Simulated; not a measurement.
# Sn4Mo2Pr2, a composed functional: a self-consistent calculation at fixed positions

Program: an electronic-structure code (development build), plane waves with its own PAW datasets. The cell is a known structure type with other elements put in, at an estimated volume. It was generated, and needn't be a real material.

## Input

Lengths are in Å, energies in eV and positions fractional. Keys for the starting density, mixing and convergence are left out.

```yaml
crystal:
  lattice:
    - [4.265777, 0.0, 0.0]
    - [0.0, 4.265777, 0.0]
    - [0.0, 0.0, 10.069993]
  atoms:
    - { symbol: Sn, position: [0.25, 0.25, 0.6565] }
    - { symbol: Sn, position: [0.75, 0.75, 0.3435] }
    - { symbol: Mo, position: [0.75, 0.25, 0.0] }
    - { symbol: Mo, position: [0.25, 0.75, 0.0] }
    - { symbol: Pr, position: [0.25, 0.25, 0.2503] }
    - { symbol: Pr, position: [0.75, 0.75, 0.7497] }
    - { symbol: Sn, position: [0.75, 0.25, 0.5] }
    - { symbol: Sn, position: [0.25, 0.75, 0.5] }
kpoints:
  mp_grid: { grid: [4, 4, 2], shift: [0.5, 0.5, 0.0] }
magnetization:
  spin_polarized: false
scf:
  occupations: { method: fermi_dirac, width: 0.0976 }
  lower_state_search: "off"
hamiltonian:
  pseudopotentials: { kind: paw }
  xc: { exchange: { slater: 0.22, b88: 0.78 }, correlation: pbesol }
basis:
  ecutwfc: 420
```

## Result

- Free energy: -47715.3532 eV per cell, -5964.4191 eV per atom (its zero depends on the PAW datasets)
- Energy extrapolated to zero smearing: -47714.9494 eV per cell
- Valence electrons: 110
- k-points at the start of the run: 6
- Spin: not polarised

Electrons near each atom are the smooth valence density's integral over a sphere (radii in Å: Sn 1.40, Mo 1.40, Pr 1.40). The spheres may overlap, only waves up to 11 Å⁻¹ are summed, and the values aren't ionic charges.

| Atom | Electrons |
|---|---|
| Sn 1 | 12.69 |
| Sn 2 | 12.69 |
| Mo 3 | 12.29 |
| Mo 4 | 12.29 |
| Pr 5 | 10.56 |
| Pr 6 | 10.56 |
| Sn 7 | 12.79 |
| Sn 8 | 12.79 |

Long-wave Fourier components of the smooth valence density, as its integral over the cell times exp(-iG·r), in electrons:

| h k l | d, Å | Re | Im |
|---|---|---|---|
| 0 0 1 | 10.070 | -14.6 | 0.00 |
| 0 0 2 | 5.035 | 17.4 | 0.00 |
| 0 1 1 | 3.928 | 1.18 | 0.00 |
| 0 1 -1 | 3.928 | -1.18 | 0.00 |
| 1 0 1 | 3.928 | 1.18 | 0.00 |
| 1 0 -1 | 3.928 | -1.18 | 0.00 |
| 0 0 3 | 3.357 | 16.8 | 0.00 |
| 0 1 2 | 3.255 | -15.9 | 0.00 |
| 0 1 -2 | 3.255 | 15.9 | 0.00 |
| 1 0 2 | 3.255 | -15.9 | 0.00 |
| 1 0 -2 | 3.255 | 15.9 | 0.00 |
| 1 1 0 | 3.016 | 4.08 | 0.00 |
| 1 -1 0 | 3.016 | -4.08 | 0.00 |
| 1 1 1 | 2.889 | 7.65 | 0.00 |

This state isn't known to be the ground state.
